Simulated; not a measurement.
# P6Rb2NaCr, HSE06: a self-consistent calculation at fixed positions

Program: an electronic-structure code (development build), plane waves with its own PAW datasets. The cell is a known structure type with other elements put in, at an estimated volume. It was generated, and needn't be a real material.

## Input

Lengths are in Å, energies in eV and positions fractional. Keys for the starting density, mixing and convergence are left out.

```yaml
crystal:
  lattice:
    - [0.0, 4.551908, 4.551908]
    - [4.551908, 0.0, 4.551908]
    - [4.551908, 4.551908, 0.0]
  atoms:
    - { symbol: P, position: [0.78, 0.22, 0.22] }
    - { symbol: P, position: [0.22, 0.78, 0.22] }
    - { symbol: P, position: [0.22, 0.78, 0.78] }
    - { symbol: P, position: [0.78, 0.22, 0.78] }
    - { symbol: P, position: [0.22, 0.22, 0.78] }
    - { symbol: P, position: [0.78, 0.78, 0.22] }
    - { symbol: Rb, position: [0.25, 0.25, 0.25] }
    - { symbol: Rb, position: [0.75, 0.75, 0.75] }
    - { symbol: Na, position: [0.5, 0.5, 0.5] }
    - { symbol: Cr, position: [0.0, 0.0, 0.0] }
kpoints:
  mp_grid: { grid: [2, 2, 2], shift: [0, 0, 0] }
magnetization:
  spin_polarized: false
scf:
  occupations: { method: fermi_dirac }
hamiltonian:
  pseudopotentials: { kind: paw }
  xc: hse06
basis:
  ecutwfc: 420
```

## Result

The hybrid ran on the mesh above. Its free energy and density were then corrected to a 4×4×4 mesh, by adding the change that a PBE run showed between the two meshes.

- Free energy: -15930.9504 eV per cell, -1593.0950 eV per atom (its zero depends on the PAW datasets)
- Valence electrons: 71
- k-points at the start of the run: 3
- Spin: not polarised

Electrons near each atom are the smooth valence density's integral over a sphere (radii in Å: P 1.39, Rb 1.40, Na 1.40, Cr 1.40). The spheres may overlap, only waves up to 11 Å⁻¹ are summed, and the values aren't ionic charges.

| Atom | Electrons |
|---|---|
| P 1 | 4.68 |
| P 2 | 4.68 |
| P 3 | 4.68 |
| P 4 | 4.68 |
| P 5 | 4.68 |
| P 6 | 4.68 |
| Rb 7 | 7.57 |
| Rb 8 | 7.57 |
| Na 9 | 8.78 |
| Cr 10 | 16.07 |

Long-wave Fourier components of the smooth valence density, as its integral over the cell times exp(-iG·r), in electrons:

| h k l | d, Å | Re | Im |
|---|---|---|---|
| 0 0 1 | 5.256 | 8.16 | 0.00 |
| 0 1 0 | 5.256 | 8.16 | 0.00 |
| 1 0 0 | 5.256 | 8.16 | 0.00 |
| 1 1 1 | 5.256 | 8.16 | 0.00 |
| 0 1 1 | 4.552 | 13.8 | 0.00 |
| 1 0 1 | 4.552 | 13.8 | 0.00 |
| 1 1 0 | 4.552 | 13.8 | 0.00 |
| 0 1 -1 | 3.219 | 22.4 | 0.00 |
| 1 0 -1 | 3.219 | 22.4 | 0.00 |
| 1 1 2 | 3.219 | 22.4 | 0.00 |
| 1 2 1 | 3.219 | 22.4 | 0.00 |
| 1 -1 0 | 3.219 | 22.4 | 0.00 |
| 2 1 1 | 3.219 | 22.4 | 0.00 |
| 0 1 2 | 2.745 | 2.13 | 0.00 |

This state isn't known to be the ground state.
